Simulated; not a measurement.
# La2Cs2Pb2Se6, PBE: a self-consistent calculation at fixed positions

Program: an electronic-structure code (development build), plane waves with its own PAW datasets. The cell is a known structure type with other elements put in, at an estimated volume. It was generated, and needn't be a real material.

## Input

Lengths are in Å, energies in eV and positions fractional. Keys for the starting density, mixing and convergence are left out.

```yaml
crystal:
  lattice:
    - [4.390513, 0.0, 0.0]
    - [2.195256, -8.156172, 0.0]
    - [0.0, 0.0, -11.446739]
  atoms:
    - { symbol: La, position: [0.0, 0.0, 0.0] }
    - { symbol: La, position: [0.0, 0.0, 0.5] }
    - { symbol: Cs, position: [0.74256, 0.51488, 0.75] }
    - { symbol: Cs, position: [0.25744, 0.48512, 0.25] }
    - { symbol: Pb, position: [0.45839, 0.08322, 0.75] }
    - { symbol: Pb, position: [0.54161, 0.91678, 0.25] }
    - { symbol: Se, position: [0.3793, 0.2414, 0.95402] }
    - { symbol: Se, position: [0.6207, 0.7586, 0.45402] }
    - { symbol: Se, position: [0.6207, 0.7586, 0.04598] }
    - { symbol: Se, position: [0.3793, 0.2414, 0.54598] }
    - { symbol: Se, position: [0.05984, 0.88032, 0.75] }
    - { symbol: Se, position: [0.94016, 0.11968, 0.25] }
kpoints:
  mp_grid: { grid: [4, 3, 2], shift: [0.0, 0.0, 0.5] }
magnetization:
  spin_polarized: false
scf:
  occupations: { method: cold, width: 0.1379 }
  lower_state_search: "off"
hamiltonian:
  pseudopotentials: { kind: paw }
  xc: pbe
basis:
  ecutwfc: 420
```

## Result

- Free energy: -80482.3398 eV per cell, -6706.8617 eV per atom (its zero depends on the PAW datasets)
- Energy extrapolated to zero smearing: -80482.3398 eV per cell
- Valence electrons: 164
- k-points at the start of the run: 7
- Spin: not polarised

Electrons near each atom are the smooth valence density's integral over a sphere (radii in Å: La 1.40, Cs 1.40, Pb 1.40, Se 1.40). The spheres may overlap, only waves up to 11 Å⁻¹ are summed, and the values aren't ionic charges.

| Atom | Electrons |
|---|---|
| La 1 | 8.20 |
| La 2 | 8.20 |
| Cs 3 | 6.68 |
| Cs 4 | 6.68 |
| Pb 5 | 12.19 |
| Pb 6 | 12.19 |
| Se 7 | 15.09 |
| Se 8 | 15.09 |
| Se 9 | 15.09 |
| Se 10 | 15.09 |
| Se 11 | 15.13 |
| Se 12 | 15.13 |

Long-wave Fourier components of the smooth valence density, as its integral over the cell times exp(-iG·r), in electrons:

| h k l | d, Å | Re | Im |
|---|---|---|---|
| 0 1 0 | 8.156 | 50.8 | 0.00 |
| 0 1 1 | 6.643 | 7.33 | 0.00 |
| 0 1 -1 | 6.643 | -7.33 | 0.00 |
| 0 0 2 | 5.723 | -0.08 | 0.00 |
| 0 1 2 | 4.685 | -10.9 | 0.00 |
| 0 1 -2 | 4.685 | -10.9 | 0.00 |
| 1 0 0 | 4.240 | -20.9 | 0.00 |
| 1 1 0 | 4.240 | -20.9 | 0.00 |
| 0 2 0 | 4.078 | -18.4 | 0.00 |
| 1 0 1 | 3.976 | 15.0 | 0.00 |
| 1 0 -1 | 3.976 | -15.0 | 0.00 |
| 1 1 1 | 3.976 | -15.0 | 0.00 |
| 1 1 -1 | 3.976 | 15.0 | 0.00 |
| 0 2 1 | 3.842 | -5.87 | 0.00 |

This state isn't known to be the ground state.
